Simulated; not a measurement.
# Bi2Li2F8, a composed functional: a self-consistent calculation at fixed positions

Program: an electronic-structure code (development build), plane waves with its own PAW datasets. The cell matches entry 1540929 of the Crystallography Open Database, at 0.998 times its volume per atom.

## Input

Lengths are in Å, energies in eV and positions fractional. Keys for the starting density, mixing and convergence are left out.

```yaml
crystal:
  lattice:
    - [-2.64846121, 2.64846121, 5.65514666]
    - [2.64846121, -2.64846121, 5.65514666]
    - [2.64846121, 2.64846121, -5.65514666]
  atoms:
    - { symbol: Bi, position: [0.0, 0.0, 0.0] }
    - { symbol: Bi, position: [0.75, 0.25, 0.5] }
    - { symbol: Li, position: [0.5, 0.5, 0.0] }
    - { symbol: Li, position: [0.25, 0.75, 0.5] }
    - { symbol: F, position: [0.323, 0.397, 0.378] }
    - { symbol: F, position: [0.147, 0.269, 0.574] }
    - { symbol: F, position: [0.019, 0.945, 0.622] }
    - { symbol: F, position: [0.695, 0.573, 0.426] }
    - { symbol: F, position: [0.427, 0.853, 0.122] }
    - { symbol: F, position: [0.603, 0.981, 0.926] }
    - { symbol: F, position: [0.731, 0.305, 0.878] }
    - { symbol: F, position: [0.055, 0.677, 0.074] }
kpoints:
  mp_grid: { grid: [4, 4, 5], shift: [0.5, 0.5, 0.5] }
magnetization:
  spin_polarized: false
scf:
  occupations: { method: cold, width: 0.0187 }
  lower_state_search: "off"
hamiltonian:
  pseudopotentials: { kind: paw }
  xc: { exchange: { pbe: 0.84, slater: 0.16 }, correlation: lda }
basis:
  ecutwfc: 420
```

## Result

- Free energy: -31792.3074 eV per cell, -2649.3589 eV per atom (its zero depends on the PAW datasets)
- Energy extrapolated to zero smearing: -31792.3074 eV per cell
- Valence electrons: 92
- k-points at the start of the run: 40
- Spin: not polarised

Electrons near each atom are the smooth valence density's integral over a sphere (radii in Å: Bi 1.40, Li 1.40, F 0.96). The spheres may overlap, only waves up to 11 Å⁻¹ are summed, and the values aren't ionic charges.

| Atom | Electrons |
|---|---|
| Bi 1 | 12.44 |
| Bi 2 | 12.44 |
| Li 3 | 3.84 |
| Li 4 | 3.84 |
| F 5 | 6.72 |
| F 6 | 6.72 |
| F 7 | 6.72 |
| F 8 | 6.72 |
| F 9 | 6.72 |
| F 10 | 6.72 |
| F 11 | 6.72 |
| F 12 | 6.72 |

Long-wave Fourier components of the smooth valence density, as its integral over the cell times exp(-iG·r), in electrons:

| h k l | d, Å | Re | Im |
|---|---|---|---|
| 0 1 0 | 4.797 | 8.28 | -8.28 |
| 0 1 -1 | 4.797 | 8.28 | 8.28 |
| 1 0 0 | 4.797 | 8.28 | 8.28 |
| 1 0 -1 | 4.797 | 8.28 | -8.28 |
| 2 0 -1 | 3.123 | 17.9 | 0.00 |
| 0 2 -1 | 3.123 | 17.9 | 0.00 |
| 1 1 0 | 3.123 | 17.9 | 0.00 |
| 1 1 -2 | 3.123 | 17.9 | 0.00 |
| 1 2 -2 | 3.071 | -2.41 | 2.41 |
| 1 2 -1 | 3.071 | -2.41 | -2.41 |
| 2 1 -2 | 3.071 | -2.41 | -2.41 |
| 2 1 -1 | 3.071 | -2.41 | 2.41 |
| 2 2 -2 | 2.828 | 1.08 | 0.00 |
| 1 -1 1 | 2.648 | -9.22 | 0.00 |

This state isn't known to be the ground state.
